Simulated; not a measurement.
# Ba4Cd2As3, PBE: a self-consistent calculation at fixed positions

Program: an electronic-structure code (development build), plane waves with its own PAW datasets. The cell is a crystal's, with a point defect. It was generated, and needn't be a real material.

## Input

Lengths are in Å, energies in eV and positions fractional. Keys for the starting density, mixing and convergence are left out.

```yaml
crystal:
  lattice:
    - [4.455023, 0.000567, -0.003985]
    - [2.226437, -8.413665, -0.003469]
    - [0.006987, -0.001366, -7.798358]
  atoms:
    - { symbol: Ba, position: [0.316471, 0.407719, 0.399635] }
    - { symbol: Ba, position: [0.716977, 0.589107, 0.889634] }
    - { symbol: Ba, position: [0.460781, 0.058516, 0.72505] }
    - { symbol: Ba, position: [0.561335, 0.932414, 0.240877] }
    - { symbol: Cd, position: [0.083964, 0.817878, 0.578018] }
    - { symbol: Cd, position: [0.906835, 0.197671, 0.082323] }
    - { symbol: As, position: [0.086132, 0.879105, 0.938223] }
    - { symbol: As, position: [0.964169, 0.105788, 0.433261] }
    - { symbol: As, position: [0.311286, 0.335839, 0.98851] }
kpoints:
  mp_grid: { grid: [4, 2, 3], shift: [0.5, 0.5, 0.0] }
magnetization:
  spin_polarized: false
scf:
  occupations: { method: fermi_dirac }
  lower_state_search: "off"
hamiltonian:
  pseudopotentials: { kind: paw }
  xc: pbe
basis:
  ecutwfc: 420
```

## Result

- Free energy: -54881.8705 eV per cell, -6097.9856 eV per atom (its zero depends on the PAW datasets)
- Energy extrapolated to zero smearing: -54881.8074 eV per cell
- Valence electrons: 125
- k-points at the start of the run: 12
- Spin: not polarised

Electrons near each atom are the smooth valence density's integral over a sphere (radii in Å: Ba 1.40, Cd 1.40, As 1.40). The spheres may overlap, only waves up to 11 Å⁻¹ are summed, and the values aren't ionic charges.

| Atom | Electrons |
|---|---|
| Ba 1 | 7.36 |
| Ba 2 | 7.39 |
| Ba 3 | 7.49 |
| Ba 4 | 7.46 |
| Cd 5 | 18.80 |
| Cd 6 | 18.84 |
| As 7 | 14.11 |
| As 8 | 14.19 |
| As 9 | 14.17 |

Long-wave Fourier components of the smooth valence density, as its integral over the cell times exp(-iG·r), in electrons:

| h k l | d, Å | Re | Im |
|---|---|---|---|
| 0 1 0 | 8.414 | 29.6 | -11.5 |
| 0 0 1 | 7.798 | 12.8 | 0.55 |
| 0 1 1 | 5.721 | -30.7 | -18.3 |
| 0 1 -1 | 5.718 | 11.7 | -16.8 |
| 1 0 0 | 4.307 | 31.2 | -13.1 |
| 1 1 0 | 4.306 | 27.6 | 7.55 |
| 0 2 0 | 4.207 | -13.3 | 13.8 |
| 0 0 2 | 3.899 | 37.4 | 0.08 |
| 1 0 1 | 3.773 | 4.48 | 2.09 |
| 1 1 1 | 3.773 | -14.1 | -8.48 |
| 1 0 -1 | 3.768 | -14.0 | 3.92 |
| 1 1 -1 | 3.767 | 0.71 | -6.09 |
| 0 2 1 | 3.703 | -16.5 | 7.35 |
| 0 2 -1 | 3.702 | -1.58 | 6.43 |

This state isn't known to be the ground state.
